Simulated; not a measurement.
# Sb2F6NaW, PBE: a self-consistent calculation at fixed positions

Program: an electronic-structure code (development build), plane waves with its own PAW datasets. The cell is a known structure type with other elements put in, then strained and with its atoms displaced. It was generated, and needn't be a real material.

## Input

Lengths are in Å, energies in eV and positions fractional. Keys for the starting density, mixing and convergence are left out.

```yaml
crystal:
  lattice:
    - [-0.018885, 4.203463, 4.228407]
    - [4.174303, -0.007026, 4.216547]
    - [4.12598, 4.14328, 0.041297]
  atoms:
    - { symbol: Sb, position: [0.297325, 0.227362, 0.209954] }
    - { symbol: Sb, position: [0.752909, 0.766996, 0.73444] }
    - { symbol: F, position: [0.764834, 0.211281, 0.235167] }
    - { symbol: F, position: [0.242134, 0.722102, 0.233882] }
    - { symbol: F, position: [0.291605, 0.752526, 0.666417] }
    - { symbol: F, position: [0.723787, 0.239593, 0.79295] }
    - { symbol: F, position: [0.244036, 0.209278, 0.754295] }
    - { symbol: F, position: [0.73753, 0.80788, 0.244703] }
    - { symbol: Na, position: [0.482477, 0.478211, 0.522374] }
    - { symbol: W, position: [0.950995, 0.010124, 0.963185] }
kpoints:
  mp_grid: { grid: [4, 4, 4], shift: [0.5, 0.0, 0.5] }
magnetization:
  spin_polarized: false
scf:
  occupations: { method: fermi_dirac }
  lower_state_search: "off"
hamiltonian:
  pseudopotentials: { kind: paw }
  xc: pbe
basis:
  ecutwfc: 420
```

## Result

- Free energy: -29684.3490 eV per cell, -2968.4349 eV per atom (its zero depends on the PAW datasets)
- Energy extrapolated to zero smearing: -29684.2183 eV per cell
- Valence electrons: 95
- k-points at the start of the run: 32
- Spin: not polarised

Electrons near each atom are the smooth valence density's integral over a sphere (radii in Å: Sb 1.40, F 0.96, Na 1.40, W 1.40). The spheres may overlap, only waves up to 11 Å⁻¹ are summed, and the values aren't ionic charges.

| Atom | Electrons |
|---|---|
| Sb 1 | 12.82 |
| Sb 2 | 12.82 |
| F 3 | 6.71 |
| F 4 | 6.65 |
| F 5 | 6.71 |
| F 6 | 6.95 |
| F 7 | 6.69 |
| F 8 | 6.82 |
| Na 9 | 9.11 |
| W 10 | 13.48 |

Long-wave Fourier components of the smooth valence density, as its integral over the cell times exp(-iG·r), in electrons:

| h k l | d, Å | Re | Im |
|---|---|---|---|
| 1 0 0 | 4.861 | -3.03 | 2.71 |
| 0 1 0 | 4.843 | 10.4 | -1.60 |
| 1 1 1 | 4.831 | 5.48 | 4.13 |
| 0 0 1 | 4.768 | 4.24 | 2.81 |
| 1 1 0 | 4.202 | 6.95 | 9.19 |
| 1 0 1 | 4.176 | 5.90 | 6.47 |
| 0 1 1 | 4.159 | 8.16 | -7.66 |
| 2 1 1 | 2.981 | 18.7 | 1.83 |
| 1 -1 0 | 2.971 | 18.9 | 3.97 |
| 1 2 1 | 2.966 | 20.8 | 4.69 |
| 1 0 -1 | 2.945 | 19.9 | 2.95 |
| 0 1 -1 | 2.943 | 19.7 | -6.54 |
| 1 1 2 | 2.923 | 20.0 | 1.80 |
| 2 2 1 | 2.540 | -2.22 | 2.51 |

This state isn't known to be the ground state.
